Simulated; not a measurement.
# Lu2Zn2, a composed functional: a self-consistent calculation at fixed positions

Program: an electronic-structure code (development build), plane waves with its own PAW datasets. The cell is strained, with displaced atoms. It was generated, and needn't be a real material.

## Input

Lengths are in Å, energies in eV and positions fractional. Keys for the starting density, mixing and convergence are left out.

```yaml
crystal:
  lattice:
    - [7.153856, 0.082419, -0.108602]
    - [0.041209, 3.570694, 0.0034]
    - [-0.054301, 0.0034, 3.47275]
  atoms:
    - { symbol: Lu, position: [0.991797, 0.089354, 0.057214] }
    - { symbol: Lu, position: [0.506301, 0.051339, 0.994423] }
    - { symbol: Zn, position: [0.212407, 0.513578, 0.484091] }
    - { symbol: Zn, position: [0.737761, 0.438952, 0.465975] }
kpoints:
  mp_grid: { grid: [2, 3, 4], shift: [0, 0, 0] }
magnetization:
  spin_polarized: false
scf:
  occupations: { method: fermi_dirac }
hamiltonian:
  pseudopotentials: { kind: paw }
  xc: { exchange: pbesol, correlation: pbesol, exx: { coeff: 0.288 } }
basis:
  ecutwfc: 420
```

## Result

The hybrid ran on the mesh above. Its free energy and density were then corrected to a 3×5×5 mesh, by adding the change that a PBEsol run showed between the two meshes.

- Free energy: -35882.2581 eV per cell, -8970.5645 eV per atom (its zero depends on the PAW datasets)
- Valence electrons: 74
- k-points at the start of the run: 14
- Spin: not polarised

Electrons near each atom are the smooth valence density's integral over a sphere (radii in Å: Lu 1.40, Zn 1.40). The spheres may overlap, only waves up to 11 Å⁻¹ are summed, and the values aren't ionic charges.

| Atom | Electrons |
|---|---|
| Lu 1 | 22.88 |
| Lu 2 | 22.77 |
| Zn 3 | 11.28 |
| Zn 4 | 11.40 |

Long-wave Fourier components of the smooth valence density, as its integral over the cell times exp(-iG·r), in electrons:

| h k l | d, Å | Re | Im |
|---|---|---|---|
| 1 0 0 | 7.150 | 1.77 | 2.39 |
| 2 0 0 | 3.575 | 19.9 | -5.24 |
| 0 1 0 | 3.570 | 15.8 | -18.7 |
| 0 0 1 | 3.471 | 17.7 | -8.78 |
| 1 1 0 | 3.224 | 1.52 | -1.58 |
| 1 -1 0 | 3.165 | -7.92 | 5.19 |
| 1 0 -1 | 3.161 | -3.80 | 8.36 |
| 1 0 1 | 3.086 | -1.18 | -5.32 |
| 2 1 0 | 2.556 | 41.7 | -6.01 |
| 2 0 -1 | 2.530 | 43.6 | 7.39 |
| 2 -1 0 | 2.497 | 40.4 | 15.3 |
| 0 1 1 | 2.492 | 37.4 | -12.0 |
| 0 1 -1 | 2.486 | 43.8 | -8.45 |
| 2 0 1 | 2.453 | 42.6 | 2.25 |

This state isn't known to be the ground state.
